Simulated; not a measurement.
# P2Pd2Sr, a composed functional +U: a self-consistent calculation at fixed positions

Program: an electronic-structure code (development build), plane waves with its own PAW datasets. The cell is strained, with displaced atoms. It was generated, and needn't be a real material.

## Input

Lengths are in Å, energies in eV and positions fractional. Keys for the starting density, mixing and convergence are left out.

```yaml
crystal:
  lattice:
    - [-0.005046, 4.227991, -0.008606]
    - [4.22158, -0.005046, 0.008497]
    - [2.098531, 2.121334, -4.776926]
  atoms:
    - { symbol: P, position: [0.385553, 0.387946, 0.219129] }
    - { symbol: P, position: [0.612149, 0.608452, 0.777092] }
    - { symbol: Pd, position: [0.759121, 0.251669, 0.496626] }
    - { symbol: Pd, position: [0.256864, 0.743477, 0.496419] }
    - { symbol: Sr, position: [0.003172, 0.000998, 0.003058] }
kpoints:
  mp_grid: { grid: [5, 5, 4], shift: [0.5, 0.0, 0.0] }
magnetization:
  spin_polarized: false
scf:
  occupations: { method: fermi_dirac }
  lower_state_search: "off"
hamiltonian:
  pseudopotentials: { kind: paw }
  xc: { exchange: r2scan, correlation: pbesol }
  hubbard: { projectors: atomic, sites: [{ species: Pd, l: d, u_eff: 3.05 }] }
basis:
  ecutwfc: 500
```

## Result

- Free energy: -19076.6530 eV per cell, -3815.3306 eV per atom (its zero depends on the PAW datasets)
- Energy extrapolated to zero smearing: -19076.6331 eV per cell
- Valence electrons: 56
- k-points at the start of the run: 51
- Spin: not polarised

Electrons near each atom are the smooth valence density's integral over a sphere (radii in Å: P 1.39, Pd 1.40, Sr 1.40). The spheres may overlap, only waves up to 11 Å⁻¹ are summed, and the values aren't ionic charges.

| Atom | Electrons |
|---|---|
| P 1 | 4.97 |
| P 2 | 4.95 |
| Pd 3 | 17.55 |
| Pd 4 | 17.55 |
| Sr 5 | 8.14 |

Eigenvalues of the Hubbard occupation matrices (for one spin):

- Pd 3 4d: 0.96 0.96 0.97 0.98 0.98
- Pd 4 4d: 0.96 0.96 0.97 0.98 0.98

Long-wave Fourier components of the smooth valence density, as its integral over the cell times exp(-iG·r), in electrons:

| h k l | d, Å | Re | Im |
|---|---|---|---|
| 0 0 1 | 4.777 | -21.9 | -0.78 |
| 1 0 1 | 3.872 | 1.54 | -0.31 |
| 0 1 0 | 3.867 | 1.10 | -0.10 |
| 1 0 0 | 3.860 | 2.08 | -0.16 |
| 0 1 1 | 3.856 | 2.55 | -0.23 |
| 1 -1 0 | 2.991 | -15.3 | 1.47 |
| 1 1 1 | 2.984 | -15.3 | 0.21 |
| 1 0 2 | 2.549 | 4.89 | -0.19 |
| 0 1 -1 | 2.547 | 5.26 | 0.04 |
| 1 -1 1 | 2.542 | 24.4 | -1.00 |
| 1 0 -1 | 2.539 | 4.62 | 0.00 |
| 0 1 2 | 2.537 | 4.17 | -0.16 |
| 1 1 2 | 2.531 | 24.2 | -0.04 |
| 1 1 0 | 2.531 | 24.2 | -0.80 |

This state isn't known to be the ground state.
